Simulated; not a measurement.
# La2Pt2Se, PBEsol: a self-consistent calculation at fixed positions

Program: an electronic-structure code (development build), plane waves with its own PAW datasets. The cell is disordered. It was generated, and needn't be a real material.

## Input

Lengths are in Å, energies in eV and positions fractional. Keys for the starting density, mixing and convergence are left out.

```yaml
crystal:
  lattice:
    - [4.32154, 0.214578, 0.196823]
    - [-0.532251, 4.964192, -0.807807]
    - [-0.874581, -0.257396, 5.642866]
  atoms:
    - { symbol: La, position: [0.758775, 0.461563, 0.49817] }
    - { symbol: La, position: [0.256531, 0.006768, 0.641554] }
    - { symbol: Pt, position: [0.169837, 0.719967, 0.044476] }
    - { symbol: Pt, position: [0.639487, 0.442076, 0.987528] }
    - { symbol: Se, position: [0.712588, 0.927287, 0.202493] }
kpoints:
  mp_grid: { grid: [4, 4, 3], shift: [0.0, 0.0, 0.0] }
magnetization:
  spin_polarized: false
scf:
  occupations: { method: tetrahedron }
  lower_state_search: "off"
hamiltonian:
  pseudopotentials: { kind: paw }
  xc: pbesol
basis:
  ecutwfc: 420
```

## Result

- Free energy: -42516.4126 eV per cell, -8503.2825 eV per atom (its zero depends on the PAW datasets)
- Valence electrons: 74
- k-points at the start of the run: 26
- Spin: not polarised

Electrons near each atom are the smooth valence density's integral over a sphere (radii in Å: La 1.40, Pt 1.40, Se 1.40). The spheres may overlap, only waves up to 11 Å⁻¹ are summed, and the values aren't ionic charges.

| Atom | Electrons |
|---|---|
| La 1 | 8.38 |
| La 2 | 8.32 |
| Pt 3 | 17.14 |
| Pt 4 | 17.17 |
| Se 5 | 15.29 |

Long-wave Fourier components of the smooth valence density, as its integral over the cell times exp(-iG·r), in electrons:

| h k l | d, Å | Re | Im |
|---|---|---|---|
| 0 0 1 | 5.573 | 21.5 | -10.4 |
| 0 1 0 | 4.951 | -4.28 | 13.1 |
| 1 0 0 | 4.289 | -5.09 | 11.1 |
| 0 1 -1 | 4.120 | -19.3 | 17.7 |
| 1 0 -1 | 3.624 | -14.8 | 0.32 |
| 1 -1 0 | 3.389 | -6.45 | -13.2 |
| 0 1 1 | 3.389 | 0.00 | 3.23 |
| 1 0 1 | 3.212 | 7.68 | 0.86 |
| 1 1 0 | 3.112 | 11.9 | 1.97 |
| 1 1 -1 | 3.002 | 1.59 | 5.33 |
| 1 -1 1 | 2.942 | 8.43 | -3.27 |
| 1 -1 -1 | 2.852 | -16.9 | -4.82 |
| 0 0 2 | 2.787 | 12.6 | -12.7 |
| 0 1 -2 | 2.659 | -29.1 | 8.88 |

This state isn't known to be the ground state.
